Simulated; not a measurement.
# Ni4Sc2, PBE: a self-consistent calculation at fixed positions

Program: an electronic-structure code (development build), plane waves with its own PAW datasets. The cell is disordered. It was generated, and needn't be a real material.

## Input

Lengths are in Å, energies in eV and positions fractional. Keys for the starting density, mixing and convergence are left out.

```yaml
crystal:
  lattice:
    - [4.363728, 0.70377, 1.135635]
    - [-0.759064, 4.384599, -1.26505]
    - [0.091828, -0.221801, 4.405544]
  atoms:
    - { symbol: Ni, position: [0.457539, 0.203784, 0.571559] }
    - { symbol: Ni, position: [0.939666, 0.102076, 0.192196] }
    - { symbol: Ni, position: [0.067314, 0.773508, 0.66799] }
    - { symbol: Ni, position: [0.915449, 0.247677, 0.736193] }
    - { symbol: Sc, position: [0.481101, 0.925864, 0.9706] }
    - { symbol: Sc, position: [0.70114, 0.61012, 0.304633] }
kpoints:
  mp_grid: { grid: [4, 4, 5], shift: [0.5, 0.0, 0.0] }
magnetization:
  spin_polarized: false
scf:
  occupations: { method: fermi_dirac }
  lower_state_search: "off"
hamiltonian:
  pseudopotentials: { kind: paw }
  xc: pbe
basis:
  ecutwfc: 420
```

## Result

- Free energy: -27630.5554 eV per cell, -4605.0926 eV per atom (its zero depends on the PAW datasets)
- Energy extrapolated to zero smearing: -27630.4733 eV per cell
- Valence electrons: 94
- k-points at the start of the run: 40
- Spin: not polarised

Electrons near each atom are the smooth valence density's integral over a sphere (radii in Å: Ni 1.38, Sc 1.40). The spheres may overlap, only waves up to 11 Å⁻¹ are summed, and the values aren't ionic charges.

| Atom | Electrons |
|---|---|
| Ni 1 | 17.86 |
| Ni 2 | 18.11 |
| Ni 3 | 17.88 |
| Ni 4 | 18.04 |
| Sc 5 | 10.01 |
| Sc 6 | 9.88 |

Long-wave Fourier components of the smooth valence density, as the integral over the cell of the density times exp(-iG·r), in electrons:

| h k l | d, Å | Re | Im |
|---|---|---|---|
| 1 0 0 | 4.406 | 16.6 | 10.1 |
| 0 1 0 | 4.376 | 20.6 | -15.7 |
| 0 0 1 | 4.042 | -12.1 | 15.0 |
| 0 1 -1 | 3.586 | 3.95 | 5.93 |
| 1 0 1 | 3.436 | 14.7 | 10.5 |
| 1 -1 1 | 3.132 | 10.4 | 2.30 |
| 1 1 0 | 3.115 | 12.8 | -1.55 |
| 1 -1 0 | 3.095 | -4.43 | -4.64 |
| 1 0 -1 | 2.666 | -5.44 | -0.95 |
| 0 1 1 | 2.590 | 8.40 | 3.20 |
| 1 1 -1 | 2.527 | 12.8 | -15.3 |
| 1 1 1 | 2.412 | -7.29 | -16.2 |
| 0 2 -1 | 2.243 | 33.7 | 33.8 |
| 2 0 0 | 2.203 | 31.3 | 13.3 |

This state isn't known to be the ground state. Spin polarisation was switched off, and a magnetic state may lie much lower.
